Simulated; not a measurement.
# Ba2TaMoO6, PBE: a self-consistent calculation at fixed positions

Program: an electronic-structure code (development build), plane waves with its own PAW datasets. The cell is a known structure type with other elements put in, then strained and with its atoms displaced. It was generated, and needn't be a real material.

## Input

Lengths are in Å, energies in eV and positions fractional. Keys for the starting density, mixing and convergence are left out.

```yaml
crystal:
  lattice:
    - [0.035564, 4.011248, 4.034074]
    - [4.096485, 0.025243, 4.044395]
    - [4.10931, 4.034394, 0.012418]
  atoms:
    - { symbol: Ba, position: [0.25419, 0.294391, 0.239388] }
    - { symbol: Ba, position: [0.736113, 0.813763, 0.675598] }
    - { symbol: Ta, position: [0.006797, 0.986339, 0.984694] }
    - { symbol: Mo, position: [0.507422, 0.506022, 0.466849] }
    - { symbol: O, position: [0.778404, 0.206943, 0.278194] }
    - { symbol: O, position: [0.261195, 0.7243, 0.273227] }
    - { symbol: O, position: [0.237056, 0.756391, 0.747386] }
    - { symbol: O, position: [0.757318, 0.208915, 0.743841] }
    - { symbol: O, position: [0.310604, 0.271507, 0.67209] }
    - { symbol: O, position: [0.736186, 0.722413, 0.232755] }
kpoints:
  mp_grid: { grid: [4, 4, 4], shift: [0.5, 0.5, 0.5] }
magnetization:
  spin_polarized: false
scf:
  occupations: { method: fermi_dirac, width: 0.085 }
  lower_state_search: "off"
hamiltonian:
  pseudopotentials: { kind: paw }
  xc: pbe
basis:
  ecutwfc: 420
```

## Result

- Free energy: -30198.9393 eV per cell, -3019.8939 eV per atom (its zero depends on the PAW datasets)
- Energy extrapolated to zero smearing: -30198.8957 eV per cell
- Valence electrons: 83
- k-points at the start of the run: 32
- Spin: not polarised

Electrons near each atom are the smooth valence density's integral over a sphere (radii in Å: Ba 1.40, Ta 1.40, Mo 1.40, O 0.95). The spheres may overlap, only waves up to 11 Å⁻¹ are summed, and the values aren't ionic charges.

| Atom | Electrons |
|---|---|
| Ba 1 | 7.48 |
| Ba 2 | 7.59 |
| Ta 3 | 11.65 |
| Mo 4 | 14.43 |
| O 5 | 5.79 |
| O 6 | 5.87 |
| O 7 | 5.77 |
| O 8 | 5.76 |
| O 9 | 5.88 |
| O 10 | 5.83 |

Long-wave Fourier components of the smooth valence density, as its integral over the cell times exp(-iG·r), in electrons:

| h k l | d, Å | Re | Im |
|---|---|---|---|
| 1 1 1 | 4.696 | -3.22 | -0.61 |
| 0 0 1 | 4.677 | -7.33 | -2.32 |
| 0 1 0 | 4.657 | 0.06 | 1.22 |
| 1 0 0 | 4.641 | -3.04 | 0.44 |
| 0 1 1 | 4.085 | 17.0 | 8.51 |
| 1 1 0 | 4.033 | 19.1 | 6.31 |
| 1 0 1 | 4.010 | 18.2 | 0.39 |
| 1 1 2 | 2.879 | 9.32 | 9.60 |
| 1 2 1 | 2.878 | 10.6 | -0.11 |
| 1 0 -1 | 2.862 | 12.0 | -1.01 |
| 1 -1 0 | 2.845 | 11.0 | 3.63 |
| 2 1 1 | 2.844 | 11.3 | 0.05 |
| 0 1 -1 | 2.843 | 10.1 | -3.59 |
| 1 2 2 | 2.468 | -5.65 | -1.11 |

This state isn't known to be the ground state.
